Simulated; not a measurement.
# MgCNi3, revPBE: a self-consistent calculation at fixed positions

Program: an electronic-structure code (development build), plane waves with its own PAW datasets. The cell is a slab in vacuum. It was generated, and needn't be a real material.

## Input

Lengths are in Å, energies in eV and positions fractional. Keys for the starting density, mixing and convergence are left out.

```yaml
crystal:
  lattice:
    - [3.697605, 0.0, 0.0]
    - [0.10173, 3.747447, 0.0]
    - [0.0, 0.0, 18.94123051]
  atoms:
    - { symbol: Mg, position: [0.004513, 0.003242, 0.5507074] }
    - { symbol: C, position: [0.522544, 0.493934, 0.45162665] }
    - { symbol: Ni, position: [0.487849, 0.07775, 0.45167897] }
    - { symbol: Ni, position: [0.501064, 0.510126, 0.55124352] }
    - { symbol: Ni, position: [0.96793, 0.519231, 0.44875648] }
kpoints:
  mp_grid: { grid: [5, 5, 1], shift: [0.0, 0.5, 0.0] }
magnetization:
  spin_polarized: false
scf:
  occupations: { method: fermi_dirac, width: 0.0104 }
  lower_state_search: "off"
hamiltonian:
  pseudopotentials: { kind: paw }
  xc: revpbe
efield:
  axis: 3
  dipole_correction: true
basis:
  ecutwfc: 420
```

## Result

- Free energy: -19704.3540 eV per cell, -3940.8708 eV per atom (its zero depends on the PAW datasets)
- Energy extrapolated to zero smearing: -19704.3522 eV per cell
- Valence electrons: 68
- k-points at the start of the run: 13
- Spin: not polarised

Electrons near each atom are the smooth valence density's integral over a sphere (radii in Å: Mg 1.40, C 1.06, Ni 1.38). The spheres may overlap, only waves up to 11 Å⁻¹ are summed, and the values aren't ionic charges.

| Atom | Electrons |
|---|---|
| Mg 1 | 9.12 |
| C 2 | 4.60 |
| Ni 3 | 18.44 |
| Ni 4 | 17.76 |
| Ni 5 | 18.31 |

Long-wave Fourier components of the smooth valence density, as its integral over the cell times exp(-iG·r), in electrons:

| h k l | d, Å | Re | Im |
|---|---|---|---|
| 0 0 1 | 18.941 | -64.0 | -3.44 |
| 0 0 2 | 9.471 | 52.9 | 6.45 |
| 0 0 3 | 6.314 | -36.7 | -8.65 |
| 0 0 4 | 4.735 | 18.1 | 9.79 |
| 0 0 5 | 3.788 | 0.21 | -9.80 |
| 0 1 0 | 3.747 | -11.6 | -4.56 |
| 1 0 0 | 3.696 | -10.1 | 2.15 |
| 0 1 1 | 3.676 | 9.02 | 3.64 |
| 0 1 -1 | 3.676 | 12.7 | 5.05 |
| 1 0 1 | 3.628 | 10.4 | -3.67 |
| 1 0 -1 | 3.628 | 8.85 | -0.37 |
| 0 1 2 | 3.485 | -5.31 | -2.35 |
| 0 1 -2 | 3.485 | -12.1 | -5.08 |
| 1 0 2 | 3.443 | -9.57 | 4.68 |

This state isn't known to be the ground state.
